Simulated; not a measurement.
# FePO4, a composed functional: a self-consistent calculation at fixed positions

Program: an electronic-structure code (development build), plane waves with its own PAW datasets. The cell is a known structure type with other elements put in, at an estimated volume. It was generated, and needn't be a real material.

## Input

Lengths are in Å, energies in eV and positions fractional. Keys for the starting density, mixing and convergence are left out.

```yaml
crystal:
  lattice:
    - [3.807057, 0.0, 0.0]
    - [0.0, 2.485796, 0.0]
    - [0.181614, 0.0, 3.999345]
  atoms:
    - { symbol: Fe, position: [0.0, 0.0, 0.0], spin: 4.0 }
    - { symbol: P, position: [0.5, 0.5, 0.5] }
    - { symbol: O, position: [0.69, 0.0, 0.33] }
    - { symbol: O, position: [0.31, 0.0, 0.67] }
    - { symbol: O, position: [0.774, 0.5, 0.814] }
    - { symbol: O, position: [0.226, 0.5, 0.186] }
kpoints:
  mp_grid: { grid: [5, 7, 5], shift: [0, 0, 0] }
magnetization:
  spin_polarized: true
scf:
  occupations: { method: fermi_dirac }
hamiltonian:
  pseudopotentials: { kind: paw }
  xc:
    exchange: hjs_pbesol
    correlation: pbesol
    exx: { coeff: 0.227, omega: 0.21 }
basis:
  ecutwfc: 420
```

## Result

- Free energy: -7446.7246 eV per cell, -1241.1208 eV per atom (its zero depends on the PAW datasets)
- Energy extrapolated to zero smearing: -7446.7246 eV per cell
- Valence electrons: 45
- k-points at the start of the run: 52
- Spin: collinear
- Total spin moment of the cell: about 1.0 μB

Electrons near each atom are the smooth valence density's integral over a sphere (radii in Å: Fe 1.40, P 1.39, O 0.95). The spheres may overlap, only waves up to 11 Å⁻¹ are summed, and the values aren't ionic charges. The spin moments are the program's own, from other spheres that don't overlap.

| Atom | Electrons | Spin moment, μB |
|---|---|---|
| Fe 1 | 20.17 | 0.79 |
| P 2 | 11.16 | 0.00 |
| O 3 | 6.34 | 0.01 |
| O 4 | 6.34 | 0.01 |
| O 5 | 6.19 | 0.04 |
| O 6 | 6.19 | 0.04 |

Long-wave Fourier components of the smooth valence density, as its integral over the cell times exp(-iG·r), in electrons:

| h k l | d, Å | Re | Im |
|---|---|---|---|
| 0 0 1 | 3.999 | 9.54 | 0.00 |
| 1 0 0 | 3.803 | 8.19 | 0.00 |
| 1 0 1 | 2.821 | 13.3 | 0.00 |
| 1 0 -1 | 2.696 | 14.7 | 0.00 |
| 0 1 0 | 2.486 | 9.16 | 0.00 |
| 0 1 1 | 2.111 | 3.44 | 0.00 |
| 0 1 -1 | 2.111 | 3.44 | 0.00 |
| 1 1 0 | 2.081 | 5.79 | 0.00 |
| 1 -1 0 | 2.081 | 5.79 | 0.00 |
| 0 0 2 | 2.000 | 1.21 | 0.00 |
| 2 0 0 | 1.902 | -1.31 | 0.00 |
| 1 1 1 | 1.865 | 18.1 | 0.00 |
| 1 -1 1 | 1.865 | 18.1 | 0.00 |
| 1 1 -1 | 1.827 | -1.29 | 0.00 |

This state isn't known to be the ground state.
